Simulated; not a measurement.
# BrCl5Ho4N2, r2SCAN: a self-consistent calculation at fixed positions

Program: an electronic-structure code (development build), plane waves with its own PAW datasets. The cell is a crystal's, with a point defect. It was generated, and needn't be a real material.

## Input

Lengths are in Å, energies in eV and positions fractional. Keys for the starting density, mixing and convergence are left out.

```yaml
crystal:
  lattice:
    - [-0.016011, 3.84799, 0.035601]
    - [7.71341, -1.955652, 0.024304]
    - [-2.880724, 1.853045, -9.243773]
  atoms:
    - { symbol: Br, position: [0.818146, 0.664381, 0.114064] }
    - { symbol: Cl, position: [0.248239, 0.352582, 0.900821] }
    - { symbol: Cl, position: [0.037778, 0.631507, 0.752621] }
    - { symbol: Cl, position: [0.020151, 0.339306, 0.257271] }
    - { symbol: Cl, position: [0.569403, 0.79155, 0.47334] }
    - { symbol: Cl, position: [0.356697, 0.174458, 0.500291] }
    - { symbol: Ho, position: [0.183449, 0.976568, 0.700669] }
    - { symbol: Ho, position: [0.841084, 0.988443, 0.290891] }
    - { symbol: "N", position: [0.623083, 0.008516, 0.841727] }
    - { symbol: "N", position: [0.372465, 0.980647, 0.162677] }
    - { symbol: Ho, position: [0.463205, 0.776967, 0.926666] }
    - { symbol: Ho, position: [0.51239, 0.223682, 0.0541] }
kpoints:
  mp_grid: { grid: [5, 3, 2], shift: [0.5, 0.5, 0.5] }
magnetization:
  spin_polarized: false
scf:
  occupations: { method: fermi_dirac, width: 0.0156 }
hamiltonian:
  pseudopotentials: { kind: paw }
  xc: r2scan
basis:
  ecutwfc: 500
```

## Result

- Free energy: -54315.1690 eV per cell, -4526.2641 eV per atom (its zero depends on the PAW datasets)
- Energy extrapolated to zero smearing: -54315.1211 eV per cell
- Valence electrons: 136
- k-points at the start of the run: 15
- Spin: not polarised

Electrons near each atom are the smooth valence density's integral over a sphere (radii in Å: Br 1.40, Cl 1.28, Ho 1.40, N 1.02). The spheres may overlap, only waves up to 11 Å⁻¹ are summed, and the values aren't ionic charges.

| Atom | Electrons |
|---|---|
| Br 1 | 6.25 |
| Cl 2 | 6.30 |
| Cl 3 | 6.35 |
| Cl 4 | 6.29 |
| Cl 5 | 6.28 |
| Cl 6 | 6.26 |
| Ho 7 | 18.86 |
| Ho 8 | 18.99 |
| N 9 | 4.88 |
| N 10 | 4.79 |
| Ho 11 | 19.10 |
| Ho 12 | 18.96 |

Long-wave Fourier components of the smooth valence density, as its integral over the cell times exp(-iG·r), in electrons:

| h k l | d, Å | Re | Im |
|---|---|---|---|
| 0 0 1 | 9.245 | 27.3 | 0.33 |
| 0 1 0 | 7.346 | 43.7 | 4.44 |
| 0 1 -1 | 6.844 | 8.37 | -0.70 |
| 0 1 1 | 5.056 | -24.1 | -3.35 |
| 0 0 2 | 4.622 | -6.75 | 4.06 |
| 0 1 -2 | 4.585 | -4.00 | -4.90 |
| 0 2 -1 | 3.833 | -26.1 | -0.21 |
| 1 0 0 | 3.705 | -18.0 | -7.71 |
| 1 -1 1 | 3.703 | -0.03 | -8.29 |
| 0 2 0 | 3.673 | -3.04 | 6.37 |
| 1 -1 0 | 3.619 | 0.06 | -1.66 |
| 1 0 1 | 3.573 | 1.47 | -4.40 |
| 0 1 2 | 3.469 | -32.0 | -6.57 |
| 0 2 -2 | 3.422 | -38.7 | -2.63 |

This state isn't known to be the ground state.
